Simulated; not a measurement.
# K2Re2S2O8, r2SCAN: a self-consistent calculation at fixed positions

Program: an electronic-structure code (development build), plane waves with its own PAW datasets. The cell is a known structure type with other elements put in, at an estimated volume. It was generated, and needn't be a real material.

## Input

Lengths are in Å, energies in eV and positions fractional. Keys for the starting density, mixing and convergence are left out.

```yaml
crystal:
  lattice:
    - [5.540194, 0.0, 0.0]
    - [-2.770097, 4.797951, 0.0]
    - [0.0, 0.0, 7.091993]
  atoms:
    - { symbol: K, position: [0.0, 0.0, 0.0] }
    - { symbol: Re, position: [0.0, 0.0, 0.504] }
    - { symbol: Re, position: [0.66667, 0.33333, 0.689] }
    - { symbol: K, position: [0.33333, 0.66667, 0.309] }
    - { symbol: S, position: [0.66667, 0.33333, 0.234] }
    - { symbol: S, position: [0.33333, 0.66667, 0.764] }
    - { symbol: O, position: [0.66667, 0.33333, 0.026] }
    - { symbol: O, position: [0.33333, 0.66667, 0.955] }
    - { symbol: O, position: [0.187, 0.813, 0.71] }
    - { symbol: O, position: [0.187, 0.374, 0.71] }
    - { symbol: O, position: [0.626, 0.813, 0.71] }
    - { symbol: O, position: [0.803, 0.197, 0.314] }
    - { symbol: O, position: [0.803, 0.606, 0.314] }
    - { symbol: O, position: [0.394, 0.197, 0.314] }
kpoints:
  mp_grid: { grid: [4, 4, 3], shift: [0.0, 0.0, 0.0] }
magnetization:
  spin_polarized: false
scf:
  occupations: { method: fermi_dirac, width: 0.0645 }
  lower_state_search: "off"
hamiltonian:
  pseudopotentials: { kind: paw }
  xc: r2scan
basis:
  ecutwfc: 500
```

## Result

- Free energy: -31191.1875 eV per cell, -2227.9420 eV per atom (its zero depends on the PAW datasets)
- Energy extrapolated to zero smearing: -31191.1491 eV per cell
- Valence electrons: 108
- k-points at the start of the run: 9
- Spin: not polarised

Electrons near each atom are the smooth valence density's integral over a sphere (radii in Å: K 1.40, Re 1.40, S 1.32, O 0.95). The spheres may overlap, only waves up to 11 Å⁻¹ are summed, and the values aren't ionic charges.

| Atom | Electrons |
|---|---|
| K 1 | 7.84 |
| Re 2 | 13.26 |
| Re 3 | 13.17 |
| K 4 | 7.90 |
| S 5 | 11.09 |
| S 6 | 11.26 |
| O 7 | 5.95 |
| O 8 | 6.19 |
| O 9 | 6.01 |
| O 10 | 6.01 |
| O 11 | 6.01 |
| O 12 | 6.08 |
| O 13 | 6.08 |
| O 14 | 6.08 |

Long-wave Fourier components of the smooth valence density, as its integral over the cell times exp(-iG·r), in electrons:

| h k l | d, Å | Re | Im |
|---|---|---|---|
| 0 0 1 | 7.092 | -12.1 | 6.91 |
| 0 1 0 | 4.798 | -0.51 | -4.88 |
| 1 0 0 | 4.798 | -0.51 | 4.88 |
| 1 -1 0 | 4.798 | -0.51 | -4.88 |
| 0 1 1 | 3.974 | -12.1 | 1.42 |
| 0 1 -1 | 3.974 | -0.43 | 3.50 |
| 1 0 1 | 3.974 | -0.43 | -3.50 |
| 1 0 -1 | 3.974 | -12.1 | -1.42 |
| 1 -1 1 | 3.974 | -12.1 | 1.42 |
| 1 -1 -1 | 3.974 | -0.43 | 3.50 |
| 0 0 2 | 3.546 | -15.7 | 1.29 |
| 0 1 2 | 2.852 | 10.2 | 0.78 |
| 0 1 -2 | 2.852 | 20.6 | 1.36 |
| 1 0 2 | 2.852 | 20.6 | -1.36 |

This state isn't known to be the ground state.
